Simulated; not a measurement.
# ZrF6Tl2, a composed functional: a self-consistent calculation at fixed positions

Program: an electronic-structure code (development build), plane waves with its own PAW datasets. The cell is a known structure type with other elements put in, at an estimated volume. It was generated, and needn't be a real material.

## Input

Lengths are in Å, energies in eV and positions fractional. Keys for the starting density, mixing and convergence are left out.

```yaml
crystal:
  lattice:
    - [2.948609, 5.107138, 0.0]
    - [-2.948609, 5.107138, 0.0]
    - [0.0, 0.0, 4.609214]
  atoms:
    - { symbol: Zr, position: [0.0, 0.0, 0.0] }
    - { symbol: F, position: [0.16, 0.68, 0.198] }
    - { symbol: F, position: [0.16, 0.16, 0.198] }
    - { symbol: F, position: [0.68, 0.16, 0.198] }
    - { symbol: F, position: [0.84, 0.32, 0.802] }
    - { symbol: F, position: [0.32, 0.84, 0.802] }
    - { symbol: F, position: [0.84, 0.84, 0.802] }
    - { symbol: Tl, position: [0.3333, 0.3334, 0.692] }
    - { symbol: Tl, position: [0.6667, 0.6666, 0.308] }
kpoints:
  mp_grid: { grid: [4, 4, 4], shift: [0.0, 0.0, 0.0] }
magnetization:
  spin_polarized: false
scf:
  occupations: { method: gaussian, width: 0.0268 }
  lower_state_search: "off"
hamiltonian:
  pseudopotentials: { kind: paw }
  xc: { exchange: { b88: 0.32, rpw86: 0.68 }, correlation: pbesol }
basis:
  ecutwfc: 420
```

## Result

- Free energy: -32180.6329 eV per cell, -3575.6259 eV per atom (its zero depends on the PAW datasets)
- Energy extrapolated to zero smearing: -32180.6329 eV per cell
- Valence electrons: 80
- k-points at the start of the run: 24
- Spin: not polarised

Electrons near each atom are the smooth valence density's integral over a sphere (radii in Å: Zr 1.40, F 0.96, Tl 1.40). The spheres may overlap, only waves up to 11 Å⁻¹ are summed, and the values aren't ionic charges.

| Atom | Electrons |
|---|---|
| Zr 1 | 11.89 |
| F 2 | 6.80 |
| F 3 | 6.80 |
| F 4 | 6.80 |
| F 5 | 6.80 |
| F 6 | 6.80 |
| F 7 | 6.80 |
| Tl 8 | 11.11 |
| Tl 9 | 11.11 |

Long-wave Fourier components of the smooth valence density, as the integral over the cell of the density times exp(-iG·r), in electrons:

| h k l | d, Å | Re | Im |
|---|---|---|---|
| 0 1 0 | 5.107 | 7.14 | 0.00 |
| 1 0 0 | 5.107 | 7.15 | 0.00 |
| 1 1 0 | 5.107 | 7.15 | 0.00 |
| 0 0 1 | 4.609 | 13.8 | 0.00 |
| 0 1 1 | 3.422 | 15.9 | 0.00 |
| 0 1 -1 | 3.422 | 7.99 | 0.00 |
| 1 0 1 | 3.422 | 15.9 | 0.00 |
| 1 0 -1 | 3.422 | 7.98 | 0.00 |
| 1 1 1 | 3.422 | 7.98 | 0.00 |
| 1 1 -1 | 3.422 | 15.9 | 0.00 |
| 1 2 0 | 2.949 | 8.61 | 0.00 |
| 1 -1 0 | 2.949 | 8.61 | 0.00 |
| 2 1 0 | 2.949 | 8.61 | 0.00 |
| 0 2 0 | 2.554 | -15.8 | 0.00 |

This state isn't known to be the ground state.
